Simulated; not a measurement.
# Zn31, PBE: a self-consistent calculation at fixed positions

Program: an electronic-structure code (development build), plane waves with its own PAW datasets. The cell is a crystal's, with a point defect. It was generated, and needn't be a real material.

## Input

Lengths are in Å, energies in eV and positions fractional. Keys for the starting density, mixing and convergence are left out.

```yaml
crystal:
  lattice:
    - [-4.90635, -3.315267, 9.08024]
    - [5.019311, -10.228202, 2.980038]
    - [4.868627, 3.35007, 3.019726]
  atoms:
    - { symbol: Zn, position: [0.997028, 0.978686, 0.528737] }
    - { symbol: Zn, position: [0.995884, 0.498861, 0.993075] }
    - { symbol: Zn, position: [0.465805, 0.997639, 0.011624] }
    - { symbol: Zn, position: [0.489185, 0.494364, 0.515059] }
    - { symbol: Zn, position: [0.268241, 0.032201, 0.738855] }
    - { symbol: Zn, position: [0.281989, 0.460598, 0.330285] }
    - { symbol: Zn, position: [0.766451, 0.995611, 0.284339] }
    - { symbol: Zn, position: [0.717561, 0.48767, 0.761296] }
    - { symbol: Zn, position: [0.27537, 0.219993, 0.506158] }
    - { symbol: Zn, position: [0.258608, 0.770505, 0.009548] }
    - { symbol: Zn, position: [0.759842, 0.244415, 0.017336] }
    - { symbol: Zn, position: [0.786839, 0.741278, 0.486472] }
    - { symbol: Zn, position: [0.076491, 0.242043, 0.212107] }
    - { symbol: Zn, position: [0.00577, 0.769154, 0.695899] }
    - { symbol: Zn, position: [0.489333, 0.258435, 0.789688] }
    - { symbol: Zn, position: [0.464488, 0.735922, 0.277025] }
    - { symbol: Zn, position: [0.251559, 0.011946, 0.266509] }
    - { symbol: Zn, position: [0.711117, 0.013192, 0.675173] }
    - { symbol: Zn, position: [0.749349, 0.48974, 0.22929] }
    - { symbol: Zn, position: [0.019326, 0.263385, 0.731531] }
    - { symbol: Zn, position: [0.016978, 0.751463, 0.302036] }
    - { symbol: Zn, position: [0.480899, 0.266433, 0.201906] }
    - { symbol: Zn, position: [0.517664, 0.765297, 0.691933] }
    - { symbol: Zn, position: [0.253802, 0.248744, 0.997944] }
    - { symbol: Zn, position: [0.262454, 0.773261, 0.51718] }
    - { symbol: Zn, position: [0.747978, 0.26805, 0.507278] }
    - { symbol: Zn, position: [0.721091, 0.749611, 0.991187] }
    - { symbol: Zn, position: [0.008373, 0.981871, 0.016066] }
    - { symbol: Zn, position: [0.987132, 0.473804, 0.478887] }
    - { symbol: Zn, position: [0.509168, 0.972979, 0.508844] }
    - { symbol: Zn, position: [0.475345, 0.490246, 0.911428] }
kpoints:
  mp_grid: { grid: [2, 2, 3], shift: [0.5, 0.5, 0.0] }
magnetization:
  spin_polarized: false
scf:
  occupations: { method: methfessel_paxton, width: 0.022 }
  lower_state_search: "off"
hamiltonian:
  pseudopotentials: { kind: paw }
  xc: pbe
basis:
  ecutwfc: 420
```

## Result

- Free energy: -102874.2989 eV per cell, -3318.5258 eV per atom (its zero depends on the PAW datasets)
- Energy extrapolated to zero smearing: -102874.2990 eV per cell
- Valence electrons: 372
- k-points at the start of the run: 6
- Spin: not polarised

Electrons near each atom are the smooth valence density's integral over a sphere (radii in Å: Zn 1.40). The spheres may overlap, only waves up to 11 Å⁻¹ are summed, and the values aren't ionic charges.

| Atom | Electrons |
|---|---|
| Zn 1 | 10.91 |
| Zn 2 | 10.81 |
| Zn 3 | 10.88 |
| Zn 4 | 10.96 |
| Zn 5 | 10.97 |
| Zn 6 | 10.89 |
| Zn 7 | 10.86 |
| Zn 8 | 10.87 |
| Zn 9 | 10.96 |
| Zn 10 | 10.87 |
| Zn 11 | 10.82 |
| Zn 12 | 10.85 |
| Zn 13 | 10.97 |
| Zn 14 | 10.95 |
| Zn 15 | 10.90 |
| Zn 16 | 10.91 |
| Zn 17 | 10.91 |
| Zn 18 | 10.92 |
| Zn 19 | 10.85 |
| Zn 20 | 10.85 |
| Zn 21 | 10.90 |
| Zn 22 | 10.89 |
| Zn 23 | 10.93 |
| Zn 24 | 10.99 |
| Zn 25 | 10.88 |
| Zn 26 | 10.82 |
| Zn 27 | 10.82 |
| Zn 28 | 10.83 |
| Zn 29 | 10.83 |
| Zn 30 | 10.96 |
| Zn 31 | 10.91 |

Long-wave Fourier components of the smooth valence density, as its integral over the cell times exp(-iG·r), in electrons:

| h k l | d, Å | Re | Im |
|---|---|---|---|
| 0 1 0 | 11.287 | 14.8 | -6.45 |
| 1 0 0 | 10.333 | -10.9 | -4.46 |
| 1 1 0 | 9.007 | -5.20 | -16.0 |
| 1 -1 0 | 6.726 | 12.5 | -21.6 |
| 0 0 1 | 6.598 | -19.4 | -4.05 |
| 1 0 -1 | 5.851 | 9.27 | 6.25 |
| 0 1 1 | 5.747 | -4.33 | -13.3 |
| 1 2 0 | 5.681 | -5.88 | 21.3 |
| 0 1 -1 | 5.647 | -6.23 | -23.3 |
| 0 2 0 | 5.644 | -12.1 | 24.8 |
| 1 1 -1 | 5.529 | -10.2 | -13.6 |
| 1 0 1 | 5.310 | -17.0 | -14.1 |
| 2 1 0 | 5.305 | -19.1 | 9.00 |
| 2 0 0 | 5.166 | 7.91 | 9.48 |

This state isn't known to be the ground state.
